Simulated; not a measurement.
# Y2Mn2O6, a composed functional: a self-consistent calculation at fixed positions

Program: an electronic-structure code (development build), plane waves with its own PAW datasets. The cell is strained, with displaced atoms. It was generated, and needn't be a real material.

## Input

Lengths are in Å, energies in eV and positions fractional. Keys for the starting density, mixing and convergence are left out.

```yaml
crystal:
  lattice:
    - [1.825258, 3.163685, 0.014622]
    - [-3.596764, -0.03104, 0.007104]
    - [-0.022219, 0.065633, 11.343845]
  atoms:
    - { symbol: "Y", position: [0.998292, 0.97883, 0.996666] }
    - { symbol: "Y", position: [0.019854, 0.98241, 0.505227] }
    - { symbol: Mn, position: [0.636242, 0.320145, 0.24821] }
    - { symbol: Mn, position: [0.393392, 0.701848, 0.746495] }
    - { symbol: O, position: [0.003102, 0.916185, 0.257135] }
    - { symbol: O, position: [0.996182, 0.03518, 0.755909] }
    - { symbol: O, position: [0.706068, 0.313531, 0.096538] }
    - { symbol: O, position: [0.364175, 0.663298, 0.593505] }
    - { symbol: O, position: [0.676769, 0.379803, 0.422789] }
    - { symbol: O, position: [0.365611, 0.647338, 0.911721] }
kpoints:
  mp_grid: { grid: [6, 6, 2], shift: [0.0, 0.5, 0.0] }
magnetization:
  spin_polarized: false
scf:
  occupations: { method: fermi_dirac }
  lower_state_search: "off"
hamiltonian:
  pseudopotentials: { kind: paw }
  xc: { exchange: { rpw86: 0.65, b88: 0.35 }, correlation: vwn5 }
total_charge: -2
basis:
  ecutwfc: 420
```

## Result

- Free energy: -19196.0080 eV per cell, -1919.6008 eV per atom (its zero depends on the PAW datasets)
- Energy extrapolated to zero smearing: -19195.7589 eV per cell
- Valence electrons: 90
- k-points at the start of the run: 36
- Spin: not polarised

Electrons near each atom are the smooth valence density's integral over a sphere (radii in Å: Y 1.40, Mn 1.40, O 0.95). The spheres may overlap, only waves up to 11 Å⁻¹ are summed, and the values aren't ionic charges.

| Atom | Electrons |
|---|---|
| Y 1 | 9.10 |
| Y 2 | 9.18 |
| Mn 3 | 15.63 |
| Mn 4 | 15.72 |
| O 5 | 5.73 |
| O 6 | 5.73 |
| O 7 | 5.89 |
| O 8 | 5.93 |
| O 9 | 5.86 |
| O 10 | 5.87 |

Long-wave Fourier components of the smooth valence density, as its integral over the cell times exp(-iG·r), in electrons:

| h k l | d, Å | Re | Im |
|---|---|---|---|
| 0 0 1 | 11.343 | -0.47 | 0.81 |
| 0 0 2 | 5.672 | -11.1 | -0.92 |
| 0 0 3 | 3.781 | -0.86 | 1.15 |
| 1 0 0 | 3.148 | -4.67 | 2.49 |
| 1 -1 0 | 3.146 | 3.95 | -1.40 |
| 0 1 0 | 3.100 | 1.25 | 3.38 |
| 1 0 1 | 3.042 | 23.4 | -1.84 |
| 1 -1 1 | 3.033 | -32.6 | 4.88 |
| 1 -1 -1 | 3.030 | 30.1 | -0.51 |
| 1 0 -1 | 3.024 | -21.7 | 3.63 |
| 0 1 1 | 2.997 | -23.0 | 0.81 |
| 0 1 -1 | 2.983 | 25.2 | -3.15 |
| 0 0 4 | 2.836 | 28.2 | 1.24 |
| 1 0 2 | 2.766 | 11.9 | -0.27 |

This state isn't known to be the ground state.
